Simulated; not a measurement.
# Ba2O5FMnW, r2SCAN +U: a self-consistent calculation at fixed positions

Program: an electronic-structure code (development build), plane waves with its own PAW datasets. The cell is a crystal's, with a point defect. It was generated, and needn't be a real material.

## Input

Lengths are in Å, energies in eV and positions fractional. Keys for the starting density, mixing and convergence are left out.

```yaml
crystal:
  lattice:
    - [0.069184, 4.214198, 4.156345]
    - [4.182957, 0.025022, 4.200507]
    - [4.146801, 4.222204, 0.061178]
  atoms:
    - { symbol: Ba, position: [0.25818, 0.221742, 0.296133] }
    - { symbol: Ba, position: [0.744627, 0.759212, 0.72517] }
    - { symbol: O, position: [0.764293, 0.237842, 0.288898] }
    - { symbol: F, position: [0.205952, 0.756253, 0.27217] }
    - { symbol: O, position: [0.260652, 0.821506, 0.680936] }
    - { symbol: O, position: [0.810675, 0.277445, 0.670628] }
    - { symbol: O, position: [0.202591, 0.238113, 0.779397] }
    - { symbol: O, position: [0.717234, 0.733169, 0.215822] }
    - { symbol: Mn, position: [0.009287, 0.991725, 0.997709] }
    - { symbol: W, position: [0.469576, 0.568262, 0.511388] }
kpoints:
  mp_grid: { grid: [4, 4, 4], shift: [0.0, 0.0, 0.0] }
magnetization:
  spin_polarized: true
scf:
  occupations: { method: fermi_dirac, width: 0.1221 }
hamiltonian:
  pseudopotentials: { kind: paw }
  xc: r2scan
  hubbard:
    projectors: all-electron-ortho-atomic
    sites:
      - { species: Mn, l: d, u_eff: 5.2 }
      - { species: W, l: d, u_eff: 0.65 }
    double_counting: amf
basis:
  ecutwfc: 500
```

## Result

- Free energy: -29892.2522 eV per cell, -2989.2252 eV per atom (its zero depends on the PAW datasets)
- Energy extrapolated to zero smearing: -29892.2419 eV per cell
- Valence electrons: 86
- k-points at the start of the run: 36
- Spin: collinear
- Total spin moment of the cell: about 0.0 μB

Electrons near each atom are the smooth valence density's integral over a sphere (radii in Å: Ba 1.40, O 0.95, F 0.96, Mn 1.40, W 1.40). The spheres may overlap, only waves up to 11 Å⁻¹ are summed, and the values aren't ionic charges. The spin moments are the program's own, from other spheres that don't overlap.

| Atom | Electrons | Spin moment, μB |
|---|---|---|
| Ba 1 | 7.50 | 0.00 |
| Ba 2 | 7.39 | 0.00 |
| O 3 | 5.63 | -0.01 |
| F 4 | 6.79 | 0.01 |
| O 5 | 5.92 | 0.00 |
| O 6 | 5.65 | 0.03 |
| O 7 | 5.69 | -0.01 |
| O 8 | 5.81 | 0.08 |
| Mn 9 | 14.69 | -0.72 |
| W 10 | 13.12 | 0.30 |

Long-wave Fourier components of the smooth valence density, as its integral over the cell times exp(-iG·r), in electrons:

| h k l | d, Å | Re | Im |
|---|---|---|---|
| 1 1 1 | 4.865 | 2.85 | 1.63 |
| 0 1 0 | 4.826 | 6.61 | 4.95 |
| 0 0 1 | 4.769 | -5.42 | -0.74 |
| 1 0 0 | 4.757 | 6.35 | -3.43 |
| 1 0 1 | 4.206 | 19.6 | 2.82 |
| 1 1 0 | 4.147 | 20.6 | -10.4 |
| 0 1 1 | 4.129 | 20.3 | -1.08 |
| 1 2 1 | 2.964 | 15.5 | -5.34 |
| 2 1 1 | 2.959 | 16.0 | -8.98 |
| 1 1 2 | 2.958 | 13.2 | -0.99 |
| 0 1 -1 | 2.947 | 12.4 | -1.76 |
| 1 -1 0 | 2.935 | 13.0 | 2.26 |
| 1 0 -1 | 2.889 | 14.2 | -0.44 |
| 2 1 2 | 2.543 | -4.70 | 0.79 |

A later search on this cell and these settings reached a state 1.4 meV per atom lower, so the state above isn't the ground state.
